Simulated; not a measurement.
# Ga2Ge2Li2, a composed functional: a self-consistent calculation at fixed positions

Program: an electronic-structure code (development build), plane waves with its own PAW datasets. The cell is a slab in vacuum. It was generated, and needn't be a real material.

## Input

Lengths are in Å, energies in eV and positions fractional. Keys for the starting density, mixing and convergence are left out.

```yaml
crystal:
  lattice:
    - [4.212239, 0.0, 0.0]
    - [-0.173173, 6.794237, 0.0]
    - [0.0, 0.0, 19.50551389]
  atoms:
    - { symbol: Ga, position: [0.470162, 0.977335, 0.51210463] }
    - { symbol: Ga, position: [0.862288, 0.573177, 0.56422579] }
    - { symbol: Ge, position: [0.467964, 0.424776, 0.50223186] }
    - { symbol: Ge, position: [0.955088, 0.950147, 0.55994985] }
    - { symbol: Li, position: [0.938464, 0.252674, 0.43577422] }
    - { symbol: Li, position: [0.8533, 0.737046, 0.45816936] }
kpoints:
  mp_grid: { grid: [4, 3, 1], shift: [0.5, 0.0, 0.0] }
magnetization:
  spin_polarized: false
scf:
  occupations: { method: methfessel_paxton, width: 0.0763 }
  lower_state_search: "off"
hamiltonian:
  pseudopotentials: { kind: paw }
  xc: { exchange: r2scan, correlation: pbesol }
efield:
  axis: 3
  dipole_correction: true
basis:
  ecutwfc: 500
```

## Result

- Free energy: -16615.8222 eV per cell, -2769.3037 eV per atom (its zero depends on the PAW datasets)
- Energy extrapolated to zero smearing: -16615.8205 eV per cell
- Valence electrons: 60
- k-points at the start of the run: 6
- Spin: not polarised

Electrons near each atom are the smooth valence density's integral over a sphere (radii in Å: Ga 1.40, Ge 1.40, Li 1.40). The spheres may overlap, only waves up to 11 Å⁻¹ are summed, and the values aren't ionic charges.

| Atom | Electrons |
|---|---|
| Ga 1 | 12.10 |
| Ga 2 | 11.98 |
| Ge 3 | 12.90 |
| Ge 4 | 13.06 |
| Li 5 | 2.42 |
| Li 6 | 2.77 |

Long-wave Fourier components of the smooth valence density, as its integral over the cell times exp(-iG·r), in electrons:

| h k l | d, Å | Re | Im |
|---|---|---|---|
| 0 0 1 | 19.506 | -57.0 | 9.49 |
| 0 0 2 | 9.753 | 48.6 | -17.1 |
| 0 1 0 | 6.794 | 1.56 | 5.03 |
| 0 0 3 | 6.502 | -36.8 | 21.6 |
| 0 1 1 | 6.416 | -5.36 | -3.22 |
| 0 1 -1 | 6.416 | 2.32 | -5.58 |
| 0 1 2 | 5.575 | 8.25 | 0.39 |
| 0 1 -2 | 5.575 | -5.46 | 4.93 |
| 0 0 4 | 4.876 | 24.1 | -22.5 |
| 0 1 3 | 4.697 | -9.65 | 3.01 |
| 0 1 -3 | 4.697 | 7.29 | -3.43 |
| 1 0 0 | 4.211 | -0.73 | 9.44 |
| 1 0 1 | 4.116 | -1.22 | -3.68 |
| 1 0 -1 | 4.116 | 5.50 | -13.1 |

This state isn't known to be the ground state.
